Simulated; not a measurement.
# H4Sn4Ga4Ca4, PBE: a self-consistent calculation at fixed positions

Program: an electronic-structure code (development build), plane waves with its own PAW datasets. The cell is a slab in vacuum. It was generated, and needn't be a real material.

## Input

Lengths are in Å, energies in eV and positions fractional. Keys for the starting density, mixing and convergence are left out.

```yaml
crystal:
  lattice:
    - [7.397812, 0.0, 0.0]
    - [0.011317, 4.85357, 0.0]
    - [0.0, 0.0, 23.55220037]
  atoms:
    - { symbol: H, position: [0.922809, 0.960122, 0.36766867] }
    - { symbol: H, position: [0.414429, 0.954359, 0.4597259] }
    - { symbol: H, position: [0.927932, 0.966987, 0.54650953] }
    - { symbol: H, position: [0.420896, 0.958137, 0.63909954] }
    - { symbol: Sn, position: [0.579143, 0.437464, 0.36217977] }
    - { symbol: Sn, position: [0.090486, 0.439583, 0.45244612] }
    - { symbol: Sn, position: [0.589199, 0.428577, 0.54670127] }
    - { symbol: Sn, position: [0.084271, 0.426495, 0.63518383] }
    - { symbol: Ga, position: [0.911703, 0.604345, 0.36090046] }
    - { symbol: Ga, position: [0.414639, 0.614925, 0.4559037] }
    - { symbol: Ga, position: [0.90976, 0.62972, 0.5427447] }
    - { symbol: Ga, position: [0.405504, 0.590524, 0.63555002] }
    - { symbol: Ca, position: [0.251614, 0.997721, 0.36867608] }
    - { symbol: Ca, position: [0.750526, 0.979662, 0.45502045] }
    - { symbol: Ca, position: [0.256328, 0.999401, 0.54317611] }
    - { symbol: Ca, position: [0.729277, 0.985809, 0.63576219] }
kpoints:
  mp_grid: { grid: [3, 4, 1], shift: [0.0, 0.0, 0.0] }
magnetization:
  spin_polarized: false
scf:
  occupations: { method: fermi_dirac }
  lower_state_search: "off"
hamiltonian:
  pseudopotentials: { kind: paw }
  xc: pbe
efield:
  axis: 3
  dipole_correction: true
basis:
  ecutwfc: 420
```

## Result

- Free energy: -46561.5900 eV per cell, -2910.0994 eV per atom (its zero depends on the PAW datasets)
- Energy extrapolated to zero smearing: -46561.4853 eV per cell
- Valence electrons: 152
- k-points at the start of the run: 7
- Spin: not polarised

Electrons near each atom are the smooth valence density's integral over a sphere (radii in Å: H 0.66, Sn 1.40, Ga 1.40, Ca 1.40). The spheres may overlap, only waves up to 11 Å⁻¹ are summed, and the values aren't ionic charges.

| Atom | Electrons |
|---|---|
| H 1 | 0.65 |
| H 2 | 0.68 |
| H 3 | 0.67 |
| H 4 | 0.64 |
| Sn 5 | 12.30 |
| Sn 6 | 12.45 |
| Sn 7 | 12.46 |
| Sn 8 | 12.30 |
| Ga 9 | 12.08 |
| Ga 10 | 12.37 |
| Ga 11 | 12.32 |
| Ga 12 | 12.12 |
| Ca 13 | 8.39 |
| Ca 14 | 8.44 |
| Ca 15 | 8.46 |
| Ca 16 | 8.37 |

Long-wave Fourier components of the smooth valence density, as the integral over the cell of the density times exp(-iG·r), in electrons:

| h k l | d, Å | Re | Im |
|---|---|---|---|
| 0 0 1 | 23.552 | -122 | -0.38 |
| 0 0 2 | 11.776 | 51.6 | 0.33 |
| 0 0 3 | 7.851 | 12.1 | 0.06 |
| 1 0 0 | 7.398 | -1.69 | -0.70 |
| 1 0 1 | 7.058 | 5.79 | -0.35 |
| 1 0 -1 | 7.058 | -3.24 | 1.85 |
| 1 0 2 | 6.264 | -3.89 | 0.89 |
| 1 0 -2 | 6.264 | 3.25 | -2.19 |
| 0 0 4 | 5.888 | -34.9 | -0.30 |
| 1 0 3 | 5.384 | -4.09 | -0.73 |
| 1 0 -3 | 5.384 | 3.04 | 0.74 |
| 0 1 0 | 4.854 | -41.1 | 12.6 |
| 0 1 1 | 4.754 | 33.2 | -10.1 |
| 0 1 -1 | 4.754 | 31.1 | -11.2 |

This state isn't known to be the ground state.
